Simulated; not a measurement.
# Se2HoRb, a composed functional: a self-consistent calculation at fixed positions

Program: an electronic-structure code (development build), plane waves with its own PAW datasets. The cell matches entry 4318776 of the Crystallography Open Database, at 1.024 times its volume per atom.

## Input

Lengths are in Å, energies in eV and positions fractional. Keys for the starting density, mixing and convergence are left out.

```yaml
crystal:
  lattice:
    - [2.110122, 3.654836, 0.0]
    - [-2.110122, 3.654836, 0.0]
    - [-2.110122, 1.218275, 7.946785]
  atoms:
    - { symbol: Se, position: [0.23239, 0.53522, 0.69717] }
    - { symbol: Se, position: [0.76761, 0.46478, 0.30283] }
    - { symbol: Ho, position: [0.5, 0.0, 0.5], spin: 4.0 }
    - { symbol: Rb, position: [0.0, 0.0, 0.0] }
kpoints:
  mp_grid: { grid: [3, 3, 1], shift: [0, 0, 0] }
magnetization:
  spin_polarized: true
scf:
  occupations: { method: fermi_dirac, width: 0.0143 }
hamiltonian:
  pseudopotentials: { kind: paw }
  xc:
    exchange: hjs_pbesol
    correlation: pbesol
    exx: { coeff: 0.2, omega: 0.199 }
basis:
  ecutwfc: 420
```

## Result

The hybrid ran on the mesh above. Its free energy and density were then corrected to a 5×5×3 mesh, by adding the change that a PBEsol run showed between the two meshes.

- Free energy: -25340.2197 eV per cell, -6335.0549 eV per atom (its zero depends on the PAW datasets)
- Valence electrons: 62
- Spin: collinear
- Total spin moment of the cell: about 4.0 μB

Electrons near each atom are the smooth valence density's integral over a sphere (radii in Å: Se 1.40, Ho 1.40, Rb 1.40). The spheres may overlap, only waves up to 11 Å⁻¹ are summed, and the values aren't ionic charges. The spin moments are the program's own, from other spheres that don't overlap.

| Atom | Electrons | Spin moment, μB |
|---|---|---|
| Se 1 | 15.13 | 0.00 |
| Se 2 | 15.13 | 0.00 |
| Ho 3 | 18.61 | 3.98 |
| Rb 4 | 7.45 | 0.00 |

Long-wave Fourier components of the smooth valence density, as its integral over the cell times exp(-iG·r), in electrons:

| h k l | d, Å | Re | Im |
|---|---|---|---|
| 0 0 1 | 7.947 | -21.3 | 0.00 |
| 0 0 2 | 3.973 | 1.00 | 0.00 |
| 1 1 0 | 3.613 | -7.05 | 0.00 |
| 1 0 0 | 3.613 | -7.05 | 0.00 |
| 0 1 1 | 3.613 | -7.05 | 0.00 |
| 1 1 1 | 3.494 | -3.81 | 0.00 |
| 0 1 0 | 3.494 | -3.81 | 0.00 |
| 1 0 -1 | 3.494 | -3.81 | 0.00 |
| 1 1 -1 | 3.116 | 38.4 | 0.00 |
| 1 0 1 | 3.116 | 38.4 | 0.00 |
| 0 1 2 | 3.116 | 38.4 | 0.00 |
| 0 1 -1 | 2.901 | 2.17 | 0.00 |
| 1 1 2 | 2.901 | 2.17 | 0.00 |
| 1 0 -2 | 2.901 | 2.17 | 0.00 |

This state isn't known to be the ground state. An open f shell has many self-consistent states, and a run often ends in a higher one.
